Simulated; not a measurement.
# Nb6Rh2, r2SCAN: a self-consistent calculation at fixed positions

Program: an electronic-structure code (development build), plane waves with its own PAW datasets. The cell matches entry 1538197 of the Crystallography Open Database, at 1.018 times its volume per atom.

## Input

Lengths are in Å, energies in eV and positions fractional. Keys for the starting density, mixing and convergence are left out.

```yaml
crystal:
  lattice:
    - [5.14627861, 0.0, 0.0]
    - [0.0, 5.14627861, 0.0]
    - [0.0, 0.0, 5.14627861]
  atoms:
    - { symbol: Nb, position: [0.25, 0.0, 0.5] }
    - { symbol: Nb, position: [0.5, 0.75, 0.0] }
    - { symbol: Nb, position: [0.75, 0.0, 0.5] }
    - { symbol: Nb, position: [0.5, 0.25, 0.0] }
    - { symbol: Nb, position: [0.0, 0.5, 0.75] }
    - { symbol: Nb, position: [0.0, 0.5, 0.25] }
    - { symbol: Rh, position: [0.0, 0.0, 0.0] }
    - { symbol: Rh, position: [0.5, 0.5, 0.5] }
kpoints:
  mp_grid: { grid: [4, 4, 4], shift: [0.0, 0.0, 0.0] }
magnetization:
  spin_polarized: false
scf:
  occupations: { method: fermi_dirac, width: 0.026 }
  lower_state_search: "off"
hamiltonian:
  pseudopotentials: { kind: paw }
  xc: r2scan
basis:
  ecutwfc: 500
```

## Result

- Free energy: -40214.9202 eV per cell, -5026.8650 eV per atom (its zero depends on the PAW datasets)
- Energy extrapolated to zero smearing: -40214.9089 eV per cell
- Valence electrons: 112
- k-points at the start of the run: 10
- Spin: not polarised

Electrons near each atom are the smooth valence density's integral over a sphere (radii in Å: Nb 1.40, Rh 1.40). The spheres may overlap, only waves up to 11 Å⁻¹ are summed, and the values aren't ionic charges.

| Atom | Electrons |
|---|---|
| Nb 1 | 11.47 |
| Nb 2 | 11.47 |
| Nb 3 | 11.47 |
| Nb 4 | 11.47 |
| Nb 5 | 11.47 |
| Nb 6 | 11.47 |
| Rh 7 | 16.42 |
| Rh 8 | 16.42 |

Long-wave Fourier components of the smooth valence density, as its integral over the cell times exp(-iG·r), in electrons:

| h k l | d, Å | Re | Im |
|---|---|---|---|
| 0 1 1 | 3.639 | 8.23 | 0.00 |
| 0 1 -1 | 3.639 | 8.23 | 0.00 |
| 1 0 1 | 3.639 | 8.23 | 0.00 |
| 1 0 -1 | 3.639 | 8.23 | 0.00 |
| 1 1 0 | 3.639 | 8.23 | 0.00 |
| 1 -1 0 | 3.639 | 8.23 | 0.00 |
| 0 0 2 | 2.573 | 29.8 | 0.00 |
| 0 2 0 | 2.573 | 29.8 | 0.00 |
| 2 0 0 | 2.573 | 29.8 | 0.00 |
| 0 1 2 | 2.301 | 18.8 | 0.00 |
| 0 1 -2 | 2.301 | 18.8 | 0.00 |
| 0 2 1 | 2.301 | -18.8 | 0.00 |
| 0 2 -1 | 2.301 | -18.8 | 0.00 |
| 1 0 2 | 2.301 | -18.8 | 0.00 |

This state isn't known to be the ground state.
